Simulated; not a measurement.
# CH4, r2SCAN: a self-consistent calculation at fixed positions

Program: an electronic-structure code (development build), plane waves with its own PAW datasets. The system is an isolated atom, molecule or cluster in a periodic box.

## Input

Lengths are in Å, energies in eV and positions fractional. Keys for the starting density, mixing and convergence are left out.

```yaml
crystal:
  lattice:
    - [12.148223, 0.0, 0.0]
    - [0.0, 12.254841, 0.0]
    - [0.0, 0.0, 12.308603]
  atoms:
    - { symbol: C, position: [0.496351196, 0.50522884, 0.506755017] }
    - { symbol: H, position: [0.441978855, 0.438133612, 0.480887652] }
    - { symbol: H, position: [0.51958688, 0.561866388, 0.43621991] }
    - { symbol: H, position: [0.448791948, 0.557729987, 0.56378009] }
    - { symbol: H, position: [0.558021145, 0.468437114, 0.546015898] }
kpoints:
  mp_grid: { grid: [1, 1, 1], shift: [0.0, 0.0, 0.0] }
magnetization:
  spin_polarized: false
scf:
  occupations: { method: fermi_dirac }
  lower_state_search: "off"
hamiltonian:
  pseudopotentials: { kind: paw }
  xc: r2scan
basis:
  ecutwfc: 500
```

## Result

- Free energy: -316.4157 eV per cell, -63.2831 eV per atom (its zero depends on the PAW datasets)
- Energy extrapolated to zero smearing: -316.4157 eV per cell
- Valence electrons: 8
- k-points at the start of the run: 1
- Spin: not polarised

Electrons near each atom are the smooth valence density's integral over a sphere (radii in Å: C 1.06, H 0.66). The spheres may overlap, only waves up to 11 Å⁻¹ are summed, and the values aren't ionic charges.

| Atom | Electrons |
|---|---|
| C 1 | 4.61 |
| H 2 | 0.86 |
| H 3 | 0.81 |
| H 4 | 0.85 |
| H 5 | 1.00 |

Long-wave Fourier components of the smooth valence density, as its integral over the cell times exp(-iG·r), in electrons:

| h k l | d, Å | Re | Im |
|---|---|---|---|
| 0 0 1 | 12.309 | -7.57 | 0.32 |
| 0 1 0 | 12.255 | -7.56 | 0.28 |
| 1 0 0 | 12.148 | -7.58 | -0.28 |
| 0 1 1 | 8.684 | 7.16 | -0.55 |
| 0 1 -1 | 8.684 | 7.15 | 0.08 |
| 1 0 1 | 8.646 | 7.21 | -0.02 |
| 1 0 -1 | 8.646 | 7.15 | 0.55 |
| 1 1 0 | 8.627 | 7.17 | -0.05 |
| 1 -1 0 | 8.627 | 7.16 | 0.53 |
| 1 1 1 | 7.065 | -6.82 | 0.37 |
| 1 1 -1 | 7.065 | -6.75 | -0.35 |
| 1 -1 1 | 7.065 | -6.81 | -0.27 |
| 1 -1 -1 | 7.065 | -6.78 | -0.68 |
| 0 0 2 | 6.154 | 6.42 | -0.57 |

This state isn't known to be the ground state.
